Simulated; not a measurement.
# Ge2Li2Al2Be2Se2, a composed functional: a self-consistent calculation at fixed positions

Program: an electronic-structure code (development build), plane waves with its own PAW datasets. The cell is a stack of two films. It was generated, and needn't be a real material.

## Input

Lengths are in Å, energies in eV and positions fractional. Keys for the starting density, mixing and convergence are left out.

```yaml
crystal:
  lattice:
    - [3.879962, -0.009847, -0.130223]
    - [1.931453, 3.394567, -0.08753]
    - [-0.442962, -0.088057, 13.429672]
  atoms:
    - { symbol: Ge, position: [0.620238, 0.401101, 0.158734] }
    - { symbol: Ge, position: [0.952719, 0.744214, 0.457027] }
    - { symbol: Li, position: [0.96427, 0.734461, 0.228947] }
    - { symbol: Li, position: [0.291149, 0.065283, 0.533431] }
    - { symbol: Al, position: [0.283075, 0.064313, 0.077685] }
    - { symbol: Al, position: [0.618439, 0.41669, 0.377773] }
    - { symbol: Be, position: [0.581243, 0.774138, 0.683437] }
    - { symbol: Be, position: [0.914184, 0.096309, 0.868341] }
    - { symbol: Se, position: [0.906928, 0.102652, 0.729533] }
    - { symbol: Se, position: [0.244846, 0.436004, 0.910356] }
kpoints:
  mp_grid: { grid: [5, 5, 2], shift: [0.5, 0.5, 0.5] }
magnetization:
  spin_polarized: false
scf:
  occupations: { method: fermi_dirac }
  lower_state_search: "off"
hamiltonian:
  pseudopotentials: { kind: paw }
  xc:
    exchange: { pbe: { weight: 1.0, kappa: 0.832, mu: 0.2638 } }
    correlation: pbe
total_charge: 1
basis:
  ecutwfc: 420
```

## Result

- Free energy: -21310.8210 eV per cell, -2131.0821 eV per atom (its zero depends on the PAW datasets)
- Energy extrapolated to zero smearing: -21310.7819 eV per cell
- Valence electrons: 75
- k-points at the start of the run: 25
- Spin: not polarised

Electrons near each atom are the smooth valence density's integral over a sphere (radii in Å: Ge 1.40, Li 1.40, Al 1.40, Be 1.31, Se 1.40). The spheres may overlap, only waves up to 11 Å⁻¹ are summed, and the values aren't ionic charges.

| Atom | Electrons |
|---|---|
| Ge 1 | 13.07 |
| Ge 2 | 13.05 |
| Li 3 | 2.91 |
| Li 4 | 2.89 |
| Al 5 | 2.01 |
| Al 6 | 2.03 |
| Be 7 | 1.59 |
| Be 8 | 2.45 |
| Se 9 | 15.27 |
| Se 10 | 15.07 |

Long-wave Fourier components of the smooth valence density, as its integral over the cell times exp(-iG·r), in electrons:

| h k l | d, Å | Re | Im |
|---|---|---|---|
| 0 0 1 | 13.406 | 3.95 | 6.27 |
| 0 0 2 | 6.703 | -2.10 | 3.45 |
| 0 0 3 | 4.469 | -17.8 | -8.00 |
| 0 1 0 | 3.399 | -7.98 | -6.62 |
| 1 0 0 | 3.374 | 13.3 | 3.96 |
| 1 1 0 | 3.357 | 12.4 | 17.4 |
| 0 0 4 | 3.352 | 2.00 | 31.1 |
| 1 0 -1 | 3.312 | -19.6 | -20.4 |
| 1 1 -1 | 3.307 | 5.28 | -1.06 |
| 0 1 -1 | 3.305 | -23.4 | -27.3 |
| 0 1 1 | 3.284 | -6.33 | -3.79 |
| 1 0 1 | 3.233 | -5.97 | 3.23 |
| 1 1 1 | 3.208 | 2.72 | 1.94 |
| 1 1 -2 | 3.082 | -4.15 | 25.9 |

This state isn't known to be the ground state.
